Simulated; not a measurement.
# KAs4In6Br, r2SCAN: a self-consistent calculation at fixed positions

Program: an electronic-structure code (development build), plane waves with its own PAW datasets. The cell is a known structure type with other elements put in, at an estimated volume. It was generated, and needn't be a real material.

## Input

Lengths are in Å, energies in eV and positions fractional. Keys for the starting density, mixing and convergence are left out.

```yaml
crystal:
  lattice:
    - [5.995084, 0.0, 0.0]
    - [-2.997542, 5.1919, 0.0]
    - [0.0, 0.0, 10.212284]
  atoms:
    - { symbol: K, position: [0.0, 0.0, 0.5] }
    - { symbol: As, position: [0.33333, 0.66667, 0.20796] }
    - { symbol: As, position: [0.66666, 0.33333, 0.20796] }
    - { symbol: As, position: [0.33333, 0.66667, 0.79204] }
    - { symbol: As, position: [0.66667, 0.33334, 0.79204] }
    - { symbol: In, position: [0.5, 0.0, 0.3171] }
    - { symbol: In, position: [0.5, 0.5, 0.3171] }
    - { symbol: In, position: [0.0, 0.5, 0.3171] }
    - { symbol: In, position: [0.0, 0.5, 0.6829] }
    - { symbol: In, position: [0.5, 0.5, 0.6829] }
    - { symbol: In, position: [0.5, 0.0, 0.6829] }
    - { symbol: Br, position: [0.0, 0.0, 0.0] }
kpoints:
  mp_grid: { grid: [4, 4, 2], shift: [0.0, 0.0, 0.5] }
magnetization:
  spin_polarized: false
scf:
  occupations: { method: cold, width: 0.2231 }
  lower_state_search: "off"
hamiltonian:
  pseudopotentials: { kind: paw }
  xc: r2scan
basis:
  ecutwfc: 500
```

## Result

- Free energy: -57433.8479 eV per cell, -4786.1540 eV per atom (its zero depends on the PAW datasets)
- Energy extrapolated to zero smearing: -57433.8552 eV per cell
- Valence electrons: 154
- k-points at the start of the run: 4
- Spin: not polarised

Electrons near each atom are the smooth valence density's integral over a sphere (radii in Å: K 1.40, As 1.40, In 1.40, Br 1.40). The spheres may overlap, only waves up to 11 Å⁻¹ are summed, and the values aren't ionic charges.

| Atom | Electrons |
|---|---|
| K 1 | 7.88 |
| As 2 | 15.56 |
| As 3 | 15.56 |
| As 4 | 15.56 |
| As 5 | 15.56 |
| In 6 | 12.42 |
| In 7 | 12.42 |
| In 8 | 12.42 |
| In 9 | 12.42 |
| In 10 | 12.42 |
| In 11 | 12.42 |
| Br 12 | 6.00 |

Long-wave Fourier components of the smooth valence density, as its integral over the cell times exp(-iG·r), in electrons:

| h k l | d, Å | Re | Im |
|---|---|---|---|
| 0 0 1 | 10.212 | -16.7 | 0.00 |
| 0 1 0 | 5.192 | -34.7 | 0.00 |
| 1 0 0 | 5.192 | -34.7 | 0.00 |
| 1 -1 0 | 5.192 | -34.7 | 0.00 |
| 0 0 2 | 5.106 | -72.9 | 0.00 |
| 0 1 1 | 4.628 | 0.14 | 0.00 |
| 0 1 -1 | 4.628 | 0.14 | 0.00 |
| 1 0 1 | 4.628 | 0.14 | 0.00 |
| 1 0 -1 | 4.628 | 0.14 | 0.00 |
| 1 -1 1 | 4.628 | 0.14 | 0.00 |
| 1 -1 -1 | 4.628 | 0.14 | 0.00 |
| 1 0 2 | 3.640 | 41.0 | 0.00 |
| 1 0 -2 | 3.640 | 41.0 | 0.00 |
| 1 -1 2 | 3.640 | 41.0 | 0.00 |

This state isn't known to be the ground state.
